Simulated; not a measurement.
# PbF2GdPd2Al3, a composed functional: a self-consistent calculation at fixed positions

Program: an electronic-structure code (development build), plane waves with its own PAW datasets. The cell is a stack of two films. It was generated, and needn't be a real material.

## Input

Lengths are in Å, energies in eV and positions fractional. Keys for the starting density, mixing and convergence are left out.

```yaml
crystal:
  lattice:
    - [4.61852, 0.051663, -0.015339]
    - [-2.353999, -4.262377, 0.052605]
    - [-0.027669, -0.093595, 8.507112]
  atoms:
    - { symbol: Pb, position: [0.495204, 0.081118, 0.171459] }
    - { symbol: F, position: [0.861287, 0.783402, 0.231534] }
    - { symbol: F, position: [0.220106, 0.439255, 0.066121] }
    - { symbol: Gd, position: [0.845213, 0.130968, 0.777054] }
    - { symbol: Pd, position: [0.510083, 0.477093, 0.77073] }
    - { symbol: Pd, position: [0.174071, 0.780857, 0.780763] }
    - { symbol: Al, position: [0.83301, 0.602644, 0.475619] }
    - { symbol: Al, position: [0.356626, 0.627134, 0.458732] }
    - { symbol: Al, position: [0.363112, 0.143175, 0.478038] }
kpoints:
  mp_grid: { grid: [5, 4, 2], shift: [0.0, 0.5, 0.0] }
magnetization:
  spin_polarized: false
scf:
  occupations: { method: fermi_dirac }
  lower_state_search: "off"
hamiltonian:
  pseudopotentials: { kind: paw }
  xc: { exchange: { rpw86: 0.19, pbe: 0.81 }, correlation: pbe }
basis:
  ecutwfc: 420
```

## Result

- Free energy: -38459.1955 eV per cell, -4273.2439 eV per atom (its zero depends on the PAW datasets)
- Energy extrapolated to zero smearing: -38458.7370 eV per cell
- Valence electrons: 91
- k-points at the start of the run: 20
- Spin: not polarised

Electrons near each atom are the smooth valence density's integral over a sphere (radii in Å: Pb 1.40, F 0.96, Gd 1.40, Pd 1.40, Al 1.40). The spheres may overlap, only waves up to 11 Å⁻¹ are summed, and the values aren't ionic charges.

| Atom | Electrons |
|---|---|
| Pb 1 | 11.80 |
| F 2 | 6.64 |
| F 3 | 6.60 |
| Gd 4 | 16.05 |
| Pd 5 | 17.43 |
| Pd 6 | 17.41 |
| Al 7 | 2.55 |
| Al 8 | 2.44 |
| Al 9 | 2.50 |

Long-wave Fourier components of the smooth valence density, as its integral over the cell times exp(-iG·r), in electrons:

| h k l | d, Å | Re | Im |
|---|---|---|---|
| 0 0 1 | 8.505 | 14.0 | 27.7 |
| 0 0 2 | 4.253 | -43.2 | 0.57 |
| 0 1 0 | 4.235 | 0.42 | 1.93 |
| 1 -1 0 | 4.092 | -1.49 | -1.98 |
| 1 0 0 | 4.018 | -5.64 | -3.36 |
| 0 1 1 | 3.824 | -1.12 | -11.4 |
| 0 1 -1 | 3.759 | 0.75 | 4.91 |
| 1 -1 -1 | 3.710 | 2.42 | 2.96 |
| 1 -1 1 | 3.664 | -8.17 | 4.89 |
| 1 0 1 | 3.640 | 1.30 | -1.59 |
| 1 0 -1 | 3.626 | -3.93 | -8.09 |
| 0 1 2 | 3.034 | -11.1 | -7.85 |
| 1 -1 -2 | 2.972 | -1.01 | 5.00 |
| 0 1 -2 | 2.969 | -1.67 | -4.36 |

This state isn't known to be the ground state.
